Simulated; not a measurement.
# YbTe, PBEsol: a self-consistent calculation at fixed positions

Program: an electronic-structure code (development build), plane waves with its own PAW datasets. The cell matches entry 1527816 of the Crystallography Open Database, at 1.005 times its volume per atom.

## Input

Lengths are in Å, energies in eV and positions fractional. Keys for the starting density, mixing and convergence are left out.

```yaml
crystal:
  lattice:
    - [0.0, 3.18987823, 3.18987823]
    - [3.18987823, 0.0, 3.18987823]
    - [3.18987823, 3.18987823, 0.0]
  atoms:
    - { symbol: Yb, position: [0.0, 0.0, 0.0] }
    - { symbol: Te, position: [0.5, 0.5, 0.5] }
kpoints:
  mp_grid: { grid: [5, 5, 5], shift: [0.0, 0.0, 0.0] }
magnetization:
  spin_polarized: false
scf:
  occupations: { method: fermi_dirac, width: 0.0278 }
  lower_state_search: "off"
hamiltonian:
  pseudopotentials: { kind: paw }
  xc: pbesol
basis:
  ecutwfc: 420
```

## Result

- Free energy: -20581.0341 eV per cell, -10290.5171 eV per atom (its zero depends on the PAW datasets)
- Energy extrapolated to zero smearing: -20581.0309 eV per cell
- Valence electrons: 40
- k-points at the start of the run: 10
- Spin: not polarised

Electrons near each atom are the smooth valence density's integral over a sphere (radii in Å: Yb 1.40, Te 1.40). The spheres may overlap, only waves up to 11 Å⁻¹ are summed, and the values aren't ionic charges.

| Atom | Electrons |
|---|---|
| Yb 1 | 22.00 |
| Te 2 | 14.22 |

Long-wave Fourier components of the smooth valence density, as its integral over the cell times exp(-iG·r), in electrons:

| h k l | d, Å | Re | Im |
|---|---|---|---|
| 0 0 1 | 3.683 | 7.21 | 0.00 |
| 0 1 0 | 3.683 | 7.21 | 0.00 |
| 1 0 0 | 3.683 | 7.21 | 0.00 |
| 1 1 1 | 3.683 | 7.21 | 0.00 |
| 0 1 1 | 3.190 | 26.9 | 0.00 |
| 1 0 1 | 3.190 | 26.9 | 0.00 |
| 1 1 0 | 3.190 | 26.9 | 0.00 |
| 0 1 -1 | 2.256 | 20.4 | 0.00 |
| 1 0 -1 | 2.256 | 20.4 | 0.00 |
| 1 1 2 | 2.256 | 20.4 | 0.00 |
| 1 2 1 | 2.256 | 20.4 | 0.00 |
| 1 -1 0 | 2.256 | 20.4 | 0.00 |
| 2 1 1 | 2.256 | 20.4 | 0.00 |
| 0 1 2 | 1.924 | 5.89 | 0.00 |

This state isn't known to be the ground state.
